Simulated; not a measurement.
# Cu2ZnSnS4, a composed functional: a self-consistent calculation at fixed positions

Program: an electronic-structure code (development build), plane waves with its own PAW datasets. The cell is strained, with displaced atoms. It was generated, and needn't be a real material.

## Input

Lengths are in Å, energies in eV and positions fractional. Keys for the starting density, mixing and convergence are left out.

```yaml
crystal:
  lattice:
    - [-0.175757, 5.436967, 0.090285]
    - [5.799124, -0.175757, 0.04267]
    - [2.769088, 2.540476, -5.504706]
  atoms:
    - { symbol: Cu, position: [0.000731, 0.978092, 0.029222] }
    - { symbol: Cu, position: [0.738875, 0.245638, 0.511235] }
    - { symbol: Zn, position: [0.246055, 0.731888, 0.502209] }
    - { symbol: Sn, position: [0.508091, 0.509311, 0.991011] }
    - { symbol: S, position: [0.384983, 0.886722, 0.743857] }
    - { symbol: S, position: [0.112965, 0.119001, 0.24273] }
    - { symbol: S, position: [0.90221, 0.362206, 0.743647] }
    - { symbol: S, position: [0.654653, 0.628112, 0.259775] }
kpoints:
  mp_grid: { grid: [4, 4, 3], shift: [0.5, 0.0, 0.5] }
magnetization:
  spin_polarized: false
scf:
  occupations: { method: fermi_dirac }
  lower_state_search: "off"
hamiltonian:
  pseudopotentials: { kind: paw }
  xc: { exchange: { slater: 0.48, rpbe: 0.52 }, correlation: pbe }
total_charge: -2
basis:
  ecutwfc: 420
```

## Result

- Free energy: -25869.2577 eV per cell, -3233.6572 eV per atom (its zero depends on the PAW datasets)
- Energy extrapolated to zero smearing: -25869.2425 eV per cell
- Valence electrons: 90
- k-points at the start of the run: 24
- Spin: not polarised

Electrons near each atom are the smooth valence density's integral over a sphere (radii in Å: Cu 1.40, Zn 1.40, Sn 1.40, S 1.32). The spheres may overlap, only waves up to 11 Å⁻¹ are summed, and the values aren't ionic charges.

| Atom | Electrons |
|---|---|
| Cu 1 | 18.84 |
| Cu 2 | 18.66 |
| Zn 3 | 11.32 |
| Sn 4 | 12.47 |
| S 5 | 5.50 |
| S 6 | 5.53 |
| S 7 | 5.47 |
| S 8 | 5.51 |

Long-wave Fourier components of the smooth valence density, as its integral over the cell times exp(-iG·r), in electrons:

| h k l | d, Å | Re | Im |
|---|---|---|---|
| 0 0 1 | 5.568 | 0.25 | -1.11 |
| 0 1 0 | 5.172 | 5.77 | -4.22 |
| 0 1 1 | 5.103 | 8.71 | 6.04 |
| 1 0 0 | 4.944 | 6.25 | 7.64 |
| 1 0 1 | 4.815 | 7.01 | -10.9 |
| 1 -1 0 | 4.090 | 0.47 | -1.66 |
| 1 1 1 | 3.841 | 0.57 | -3.09 |
| 1 -1 -1 | 3.318 | 49.2 | 13.5 |
| 1 -1 1 | 3.275 | 45.9 | -17.6 |
| 1 1 0 | 3.214 | 46.0 | -7.99 |
| 0 1 -1 | 3.149 | 5.13 | 11.6 |
| 1 0 -1 | 3.113 | 7.40 | -2.43 |
| 1 1 2 | 3.111 | 46.6 | 7.89 |
| 0 1 2 | 3.102 | 2.74 | -10.3 |

This state isn't known to be the ground state.
